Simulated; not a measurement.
# Fe2Br2F2, a composed functional: a self-consistent calculation at fixed positions

Program: an electronic-structure code (development build), plane waves with its own PAW datasets. The cell is a known structure type with other elements put in, at an estimated volume. It was generated, and needn't be a real material.

## Input

Lengths are in Å, energies in eV and positions fractional. Keys for the starting density, mixing and convergence are left out.

```yaml
crystal:
  lattice:
    - [3.91931097, 0.0, 0.0]
    - [0.0, 3.91931097, 0.0]
    - [0.0, 0.0, 6.46929761]
  atoms:
    - { symbol: Fe, position: [0.25, 0.25, 0.1911] }
    - { symbol: Fe, position: [0.75, 0.75, 0.8089] }
    - { symbol: Br, position: [0.25, 0.25, 0.6497] }
    - { symbol: Br, position: [0.75, 0.75, 0.3503] }
    - { symbol: F, position: [0.75, 0.25, 0.0] }
    - { symbol: F, position: [0.25, 0.75, 0.0] }
kpoints:
  mp_grid: { grid: [5, 5, 3], shift: [0.5, 0.5, 0.5] }
magnetization:
  spin_polarized: false
scf:
  occupations: { method: fermi_dirac }
  lower_state_search: "off"
hamiltonian:
  pseudopotentials: { kind: paw }
  xc: { exchange: b88, correlation: vwn5 }
basis:
  ecutwfc: 420
```

## Result

- Free energy: -16335.2634 eV per cell, -2722.5439 eV per atom (its zero depends on the PAW datasets)
- Energy extrapolated to zero smearing: -16334.9270 eV per cell
- Valence electrons: 60
- k-points at the start of the run: 12
- Spin: not polarised

Electrons near each atom are the smooth valence density's integral over a sphere (radii in Å: Fe 1.40, Br 1.40, F 0.96). The spheres may overlap, only waves up to 11 Å⁻¹ are summed, and the values aren't ionic charges.

| Atom | Electrons |
|---|---|
| Fe 1 | 14.86 |
| Fe 2 | 14.86 |
| Br 3 | 6.03 |
| Br 4 | 6.03 |
| F 5 | 6.67 |
| F 6 | 6.67 |

Long-wave Fourier components of the smooth valence density, as its integral over the cell times exp(-iG·r), in electrons:

| h k l | d, Å | Re | Im |
|---|---|---|---|
| 0 0 1 | 6.469 | 17.0 | 0.00 |
| 0 1 1 | 3.352 | -16.8 | 0.00 |
| 0 1 -1 | 3.352 | 16.8 | 0.00 |
| 1 0 1 | 3.352 | -16.8 | 0.00 |
| 1 0 -1 | 3.352 | 16.8 | 0.00 |
| 0 0 2 | 3.235 | -8.11 | 0.00 |
| 1 1 0 | 2.771 | -16.1 | 0.00 |
| 1 -1 0 | 2.771 | 16.1 | 0.00 |
| 1 1 1 | 2.547 | 4.85 | 0.00 |
| 1 1 -1 | 2.547 | 4.85 | 0.00 |
| 1 -1 1 | 2.547 | -4.85 | 0.00 |
| 1 -1 -1 | 2.547 | -4.85 | 0.00 |
| 0 1 2 | 2.495 | -17.3 | 0.00 |
| 0 1 -2 | 2.495 | 17.3 | 0.00 |

This state isn't known to be the ground state.
